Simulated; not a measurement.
# Ca2Ti2Si2O10, r2SCAN +U: a self-consistent calculation at fixed positions

Program: an electronic-structure code (development build), plane waves with its own PAW datasets. The cell matches entry 9005927 of the Crystallography Open Database, at 0.964 times its volume per atom.

## Input

Lengths are in Å, energies in eV and positions fractional. Keys for the starting density, mixing and convergence are left out.

```yaml
crystal:
  lattice:
    - [-6.98620804, 0.0, 0.0]
    - [-1.30869768, -4.32020885, 2.97409018]
    - [-1.30869768, 4.32020885, 2.97409018]
  atoms:
    - { symbol: Ca, position: [0.75, 0.8311, 0.1689] }
    - { symbol: Ca, position: [0.25, 0.1689, 0.8311] }
    - { symbol: Ti, position: [0.5, 0.5, 0.5] }
    - { symbol: Ti, position: [0.0, 0.5, 0.5] }
    - { symbol: Si, position: [0.25, 0.8173, 0.1827] }
    - { symbol: Si, position: [0.75, 0.1827, 0.8173] }
    - { symbol: O, position: [0.25, 0.4297, 0.5703] }
    - { symbol: O, position: [0.75, 0.5703, 0.4297] }
    - { symbol: O, position: [0.0887, 0.1199, 0.2515] }
    - { symbol: O, position: [0.4113, 0.7485, 0.8801] }
    - { symbol: O, position: [0.9113, 0.8801, 0.7485] }
    - { symbol: O, position: [0.5887, 0.2515, 0.1199] }
    - { symbol: O, position: [0.6171, 0.1866, 0.6082] }
    - { symbol: O, position: [0.8829, 0.3918, 0.8134] }
    - { symbol: O, position: [0.3829, 0.8134, 0.3918] }
    - { symbol: O, position: [0.1171, 0.6082, 0.1866] }
kpoints:
  mp_grid: { grid: [3, 4, 4], shift: [0.5, 0.0, 0.0] }
magnetization:
  spin_polarized: false
scf:
  occupations: { method: fermi_dirac }
  lower_state_search: "off"
hamiltonian:
  pseudopotentials: { kind: paw }
  xc: r2scan
  hubbard:
    projectors: all-electron-ortho-atomic
    sites: [{ species: Ti, l: d, u_eff: 6.95 }]
basis:
  ecutwfc: 500
```

## Result

- Free energy: -15632.2218 eV per cell, -977.0139 eV per atom (its zero depends on the PAW datasets)
- Energy extrapolated to zero smearing: -15632.2218 eV per cell
- Valence electrons: 112
- k-points at the start of the run: 17
- Spin: not polarised

Electrons near each atom are the smooth valence density's integral over a sphere (radii in Å: Ca 1.40, Ti 1.40, Si 1.40, O 0.95). The spheres may overlap, only waves up to 11 Å⁻¹ are summed, and the values aren't ionic charges.

| Atom | Electrons |
|---|---|
| Ca 1 | 8.55 |
| Ca 2 | 8.55 |
| Ti 3 | 11.98 |
| Ti 4 | 11.98 |
| Si 5 | 7.28 |
| Si 6 | 7.28 |
| O 7 | 5.90 |
| O 8 | 5.90 |
| O 9 | 5.92 |
| O 10 | 5.92 |
| O 11 | 5.92 |
| O 12 | 5.92 |
| O 13 | 5.92 |
| O 14 | 5.92 |
| O 15 | 5.92 |
| O 16 | 5.92 |

Eigenvalues of the Hubbard occupation matrices (for one spin):

- Ti 3 3d: 0.10 0.13 0.15 0.26 0.32
- Ti 4 3d: 0.10 0.13 0.15 0.26 0.32

Long-wave Fourier components of the smooth valence density, as its integral over the cell times exp(-iG·r), in electrons:

| h k l | d, Å | Re | Im |
|---|---|---|---|
| 0 0 1 | 4.899 | -15.7 | 0.00 |
| 0 1 0 | 4.899 | -15.7 | 0.00 |
| 1 0 1 | 4.717 | 3.32 | 0.00 |
| 1 1 0 | 4.717 | -3.32 | 0.00 |
| 0 1 -1 | 4.320 | 10.1 | 0.00 |
| 1 1 -1 | 3.580 | 0.45 | 0.00 |
| 1 -1 1 | 3.580 | -0.45 | 0.00 |
| 1 0 -1 | 3.385 | 1.39 | 0.00 |
| 1 -1 0 | 3.385 | -1.39 | 0.00 |
| 2 0 1 | 3.209 | -27.2 | 0.00 |
| 2 1 0 | 3.209 | -27.2 | 0.00 |
| 2 0 0 | 3.197 | 1.21 | 0.00 |
| 0 1 1 | 2.974 | 28.4 | 0.00 |
| 2 1 1 | 2.815 | -7.27 | 0.00 |

This state isn't known to be the ground state.
